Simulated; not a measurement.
# O2Sn4Ba4Mn4, a composed functional: a self-consistent calculation at fixed positions

Program: an electronic-structure code (development build), plane waves with its own PAW datasets. The cell is a known structure type with other elements put in, at an estimated volume. It was generated, and needn't be a real material.

## Input

Lengths are in Å, energies in eV and positions fractional. Keys for the starting density, mixing and convergence are left out.

```yaml
crystal:
  lattice:
    - [4.657375, 0.0, 0.0]
    - [-2.328687, 4.033405, 0.0]
    - [0.0, 0.0, 19.816091]
  atoms:
    - { symbol: O, position: [0.3333, 0.6667, 0.75] }
    - { symbol: O, position: [0.6666, 0.3333, 0.25] }
    - { symbol: Sn, position: [0.3333, 0.6667, 0.3873] }
    - { symbol: Sn, position: [0.6666, 0.3333, 0.8873] }
    - { symbol: Sn, position: [0.3333, 0.6667, 0.1127] }
    - { symbol: Sn, position: [0.6667, 0.3334, 0.6127] }
    - { symbol: Ba, position: [0.0, 0.0, 0.25] }
    - { symbol: Ba, position: [0.0, 0.0, 0.75] }
    - { symbol: Ba, position: [0.0, 0.0, 0.0] }
    - { symbol: Ba, position: [0.0, 0.0, 0.5] }
    - { symbol: Mn, position: [0.3333, 0.6667, 0.6495] }
    - { symbol: Mn, position: [0.6666, 0.3333, 0.1495] }
    - { symbol: Mn, position: [0.3333, 0.6667, 0.8505] }
    - { symbol: Mn, position: [0.6667, 0.3334, 0.3505] }
kpoints:
  mp_grid: { grid: [5, 5, 1], shift: [0.0, 0.0, 0.5] }
magnetization:
  spin_polarized: false
scf:
  occupations: { method: fermi_dirac, width: 0.0996 }
  lower_state_search: "off"
hamiltonian:
  pseudopotentials: { kind: paw }
  xc: { exchange: { b88: 0.56, rpbe: 0.44 }, correlation: pbe }
basis:
  ecutwfc: 420
```

## Result

- Free energy: -64781.1246 eV per cell, -4627.2232 eV per atom (its zero depends on the PAW datasets)
- Energy extrapolated to zero smearing: -64780.6756 eV per cell
- Valence electrons: 168
- k-points at the start of the run: 13
- Spin: not polarised

Electrons near each atom are the smooth valence density's integral over a sphere (radii in Å: O 0.95, Sn 1.40, Ba 1.40, Mn 1.40). The spheres may overlap, only waves up to 11 Å⁻¹ are summed, and the values aren't ionic charges.

| Atom | Electrons |
|---|---|
| O 1 | 5.61 |
| O 2 | 5.61 |
| Sn 3 | 12.30 |
| Sn 4 | 12.30 |
| Sn 5 | 12.30 |
| Sn 6 | 12.30 |
| Ba 7 | 7.42 |
| Ba 8 | 7.42 |
| Ba 9 | 7.38 |
| Ba 10 | 7.38 |
| Mn 11 | 14.32 |
| Mn 12 | 14.33 |
| Mn 13 | 14.33 |
| Mn 14 | 14.32 |

Long-wave Fourier components of the smooth valence density, as its integral over the cell times exp(-iG·r), in electrons:

| h k l | d, Å | Re | Im |
|---|---|---|---|
| 0 0 2 | 9.908 | -21.1 | 0.00 |
| 0 0 4 | 4.954 | -48.7 | 0.00 |
| 1 0 0 | 4.033 | -28.4 | -0.01 |
| 0 1 0 | 4.033 | -28.3 | 0.01 |
| 1 -1 0 | 4.033 | -28.4 | -0.02 |
| 1 0 1 | 3.952 | 19.7 | 0.00 |
| 1 0 -1 | 3.952 | -19.7 | -0.01 |
| 0 1 1 | 3.952 | -19.7 | 0.00 |
| 0 1 -1 | 3.952 | 19.7 | -0.01 |
| 1 -1 1 | 3.952 | -19.7 | -0.01 |
| 1 -1 -1 | 3.952 | 19.7 | 0.01 |
| 1 0 2 | 3.736 | 8.94 | 0.00 |
| 1 0 -2 | 3.736 | 8.94 | 0.00 |
| 0 1 2 | 3.736 | 8.93 | 0.00 |

This state isn't known to be the ground state.
